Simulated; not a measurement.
# Ni2S2Fe2O2, r2SCAN: a self-consistent calculation at fixed positions

Program: an electronic-structure code (development build), plane waves with its own PAW datasets. The cell is a known structure type with other elements put in, at an estimated volume. It was generated, and needn't be a real material.

## Input

Lengths are in Å, energies in eV and positions fractional. Keys for the starting density, mixing and convergence are left out.

```yaml
crystal:
  lattice:
    - [3.78026618, 0.0, 0.0]
    - [0.0, 3.78026618, 0.0]
    - [0.0, 0.0, 8.55082546]
  atoms:
    - { symbol: Ni, position: [0.75, 0.25, 0.5] }
    - { symbol: Ni, position: [0.25, 0.75, 0.5] }
    - { symbol: S, position: [0.25, 0.25, 0.3442] }
    - { symbol: S, position: [0.75, 0.75, 0.6558] }
    - { symbol: Fe, position: [0.25, 0.75, 0.0] }
    - { symbol: Fe, position: [0.75, 0.25, 0.0] }
    - { symbol: O, position: [0.25, 0.25, 0.9256] }
    - { symbol: O, position: [0.75, 0.75, 0.0744] }
kpoints:
  mp_grid: { grid: [5, 5, 2], shift: [0.0, 0.0, 0.0] }
magnetization:
  spin_polarized: false
scf:
  occupations: { method: fermi_dirac }
  lower_state_search: "off"
hamiltonian:
  pseudopotentials: { kind: paw }
  xc: r2scan
basis:
  ecutwfc: 500
```

## Result

- Free energy: -23607.1293 eV per cell, -2950.8912 eV per atom (its zero depends on the PAW datasets)
- Energy extrapolated to zero smearing: -23606.8976 eV per cell
- Valence electrons: 92
- k-points at the start of the run: 12
- Spin: not polarised

Electrons near each atom are the smooth valence density's integral over a sphere (radii in Å: Ni 1.38, S 1.32, Fe 1.40, O 0.95). The spheres may overlap, only waves up to 11 Å⁻¹ are summed, and the values aren't ionic charges.

| Atom | Electrons |
|---|---|
| Ni 1 | 17.80 |
| Ni 2 | 17.80 |
| S 3 | 5.33 |
| S 4 | 5.33 |
| Fe 5 | 15.89 |
| Fe 6 | 15.89 |
| O 7 | 5.65 |
| O 8 | 5.65 |

Long-wave Fourier components of the smooth valence density, as its integral over the cell times exp(-iG·r), in electrons:

| h k l | d, Å | Re | Im |
|---|---|---|---|
| 0 0 1 | 8.551 | 0.11 | 0.00 |
| 0 0 2 | 4.275 | 60.4 | 0.00 |
| 0 1 1 | 3.458 | -0.87 | 0.00 |
| 0 1 -1 | 3.458 | 0.87 | 0.00 |
| 1 0 1 | 3.458 | -0.87 | 0.00 |
| 1 0 -1 | 3.458 | 0.87 | 0.00 |
| 0 0 3 | 2.850 | 1.46 | 0.00 |
| 0 1 2 | 2.832 | 11.2 | 0.00 |
| 0 1 -2 | 2.832 | -11.2 | 0.00 |
| 1 0 2 | 2.832 | 11.2 | 0.00 |
| 1 0 -2 | 2.832 | -11.2 | 0.00 |
| 1 1 0 | 2.673 | 34.6 | 0.00 |
| 1 -1 0 | 2.673 | -34.6 | 0.00 |
| 1 1 1 | 2.551 | -9.21 | 0.00 |

This state isn't known to be the ground state.
